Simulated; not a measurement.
# Co6H2, a composed functional +U: a self-consistent calculation at fixed positions

Program: an electronic-structure code (development build), plane waves with its own PAW datasets. The cell is a known structure type with other elements put in, then strained and with its atoms displaced. It was generated, and needn't be a real material.

## Input

Lengths are in Å, energies in eV and positions fractional. Keys for the starting density, mixing and convergence are left out.

```yaml
crystal:
  lattice:
    - [2.367366, 4.170056, -0.029378]
    - [-2.350611, 4.160383, -0.033779]
    - [0.003542, -0.029342, 3.863109]
  atoms:
    - { symbol: Co, position: [0.836576, 0.822201, 0.289509] }
    - { symbol: Co, position: [0.175138, 0.630681, 0.780696] }
    - { symbol: Co, position: [0.324806, 0.844044, 0.245756] }
    - { symbol: Co, position: [0.178764, 0.172094, 0.771846] }
    - { symbol: Co, position: [0.812084, 0.307806, 0.285558] }
    - { symbol: Co, position: [0.671352, 0.157898, 0.721738] }
    - { symbol: H, position: [0.321235, 0.310125, 0.297396] }
    - { symbol: H, position: [0.737751, 0.62667, 0.75815] }
kpoints:
  mp_grid: { grid: [5, 5, 5], shift: [0.5, 0.5, 0.5] }
magnetization:
  spin_polarized: false
scf:
  occupations: { method: fermi_dirac, width: 0.0276 }
  lower_state_search: "off"
hamiltonian:
  pseudopotentials: { kind: paw }
  xc: { exchange: r2scan, correlation: pbesol }
  hubbard:
    projectors: all-electron-ortho-atomic
    sites: [{ species: Co, l: d, u_eff: 1.5 }]
basis:
  ecutwfc: 500
```

## Result

- Free energy: -30831.1550 eV per cell, -3853.8944 eV per atom (its zero depends on the PAW datasets)
- Energy extrapolated to zero smearing: -30831.1408 eV per cell
- Valence electrons: 104
- k-points at the start of the run: 63
- Spin: not polarised

Electrons near each atom are the smooth valence density's integral over a sphere (radii in Å: Co 1.39, H 0.66). The spheres may overlap, only waves up to 11 Å⁻¹ are summed, and the values aren't ionic charges.

| Atom | Electrons |
|---|---|
| Co 1 | 17.03 |
| Co 2 | 17.01 |
| Co 3 | 16.91 |
| Co 4 | 17.00 |
| Co 5 | 17.11 |
| Co 6 | 17.27 |
| H 7 | 0.52 |
| H 8 | 0.50 |

Eigenvalues of the Hubbard occupation matrices (for one spin):

- Co 1 3d: 0.71 0.72 0.74 0.90 0.91
- Co 2 3d: 0.73 0.76 0.76 0.84 0.90
- Co 3 3d: 0.71 0.73 0.74 0.90 0.90
- Co 4 3d: 0.73 0.75 0.77 0.85 0.89
- Co 5 3d: 0.70 0.72 0.75 0.89 0.92
- Co 6 3d: 0.72 0.74 0.75 0.87 0.90

Long-wave Fourier components of the smooth valence density, as its integral over the cell times exp(-iG·r), in electrons:

| h k l | d, Å | Re | Im |
|---|---|---|---|
| 1 1 0 | 4.165 | 12.0 | 4.24 |
| 1 0 0 | 4.112 | 11.9 | -0.26 |
| 0 1 0 | 4.098 | 13.2 | -2.93 |
| 0 0 1 | 3.863 | -4.26 | 0.22 |
| 1 1 -1 | 2.854 | 18.9 | 3.43 |
| 0 1 -1 | 2.824 | -22.8 | 6.28 |
| 1 0 -1 | 2.824 | -20.1 | -10.8 |
| 1 1 1 | 2.811 | -21.3 | -7.75 |
| 1 0 1 | 2.807 | 20.3 | -10.7 |
| 0 1 1 | 2.798 | 18.5 | -1.56 |
| 2 1 0 | 2.397 | -22.1 | 7.12 |
| 1 2 0 | 2.389 | -18.9 | -8.66 |
| 1 -1 0 | 2.359 | -20.4 | 1.13 |
| 2 2 0 | 2.082 | -24.7 | -3.19 |

This state isn't known to be the ground state.
